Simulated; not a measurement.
# SrTiO3, r2SCAN: a self-consistent calculation at fixed positions

Program: an electronic-structure code (development build), plane waves with its own PAW datasets. The cell matches entry 9006864 of the Crystallography Open Database, at 0.970 times its volume per atom.

## Input

Lengths are in Å, energies in eV and positions fractional. Keys for the starting density, mixing and convergence are left out.

```yaml
crystal:
  lattice:
    - [3.86583736, 0.0, 0.0]
    - [0.0, 3.86583736, 0.0]
    - [0.0, 0.0, 3.86583736]
  atoms:
    - { symbol: Sr, position: [0.5, 0.5, 0.5] }
    - { symbol: Ti, position: [0.0, 0.0, 0.0] }
    - { symbol: O, position: [0.5, 0.0, 0.0] }
    - { symbol: O, position: [0.0, 0.5, 0.0] }
    - { symbol: O, position: [0.0, 0.0, 0.5] }
kpoints:
  mp_grid: { grid: [5, 5, 5], shift: [0.5, 0.5, 0.5] }
magnetization:
  spin_polarized: false
scf:
  occupations: { method: fermi_dirac }
  lower_state_search: "off"
hamiltonian:
  pseudopotentials: { kind: paw }
  xc: r2scan
basis:
  ecutwfc: 500
```

## Result

- Free energy: -7774.6899 eV per cell, -1554.9380 eV per atom (its zero depends on the PAW datasets)
- Energy extrapolated to zero smearing: -7774.6899 eV per cell
- Valence electrons: 40
- k-points at the start of the run: 10
- Spin: not polarised

Electrons near each atom are the smooth valence density's integral over a sphere (radii in Å: Sr 1.40, Ti 1.40, O 0.95). The spheres may overlap, only waves up to 11 Å⁻¹ are summed, and the values aren't ionic charges.

| Atom | Electrons |
|---|---|
| Sr 1 | 8.08 |
| Ti 2 | 12.22 |
| O 3 | 5.80 |
| O 4 | 5.80 |
| O 5 | 5.80 |

Long-wave Fourier components of the smooth valence density, as its integral over the cell times exp(-iG·r), in electrons:

| h k l | d, Å | Re | Im |
|---|---|---|---|
| 0 0 1 | 3.866 | 7.60 | 0.00 |
| 0 1 0 | 3.866 | 7.60 | 0.00 |
| 1 0 0 | 3.866 | 7.60 | 0.00 |
| 0 1 1 | 2.734 | 6.45 | 0.00 |
| 0 1 -1 | 2.734 | 6.45 | 0.00 |
| 1 0 1 | 2.734 | 6.45 | 0.00 |
| 1 0 -1 | 2.734 | 6.45 | 0.00 |
| 1 1 0 | 2.734 | 6.45 | 0.00 |
| 1 -1 0 | 2.734 | 6.45 | 0.00 |
| 1 1 1 | 2.232 | -8.11 | 0.00 |
| 1 1 -1 | 2.232 | -8.11 | 0.00 |
| 1 -1 1 | 2.232 | -8.11 | 0.00 |
| 1 -1 -1 | 2.232 | -8.11 | 0.00 |
| 0 0 2 | 1.933 | 15.4 | 0.00 |

This state isn't known to be the ground state.
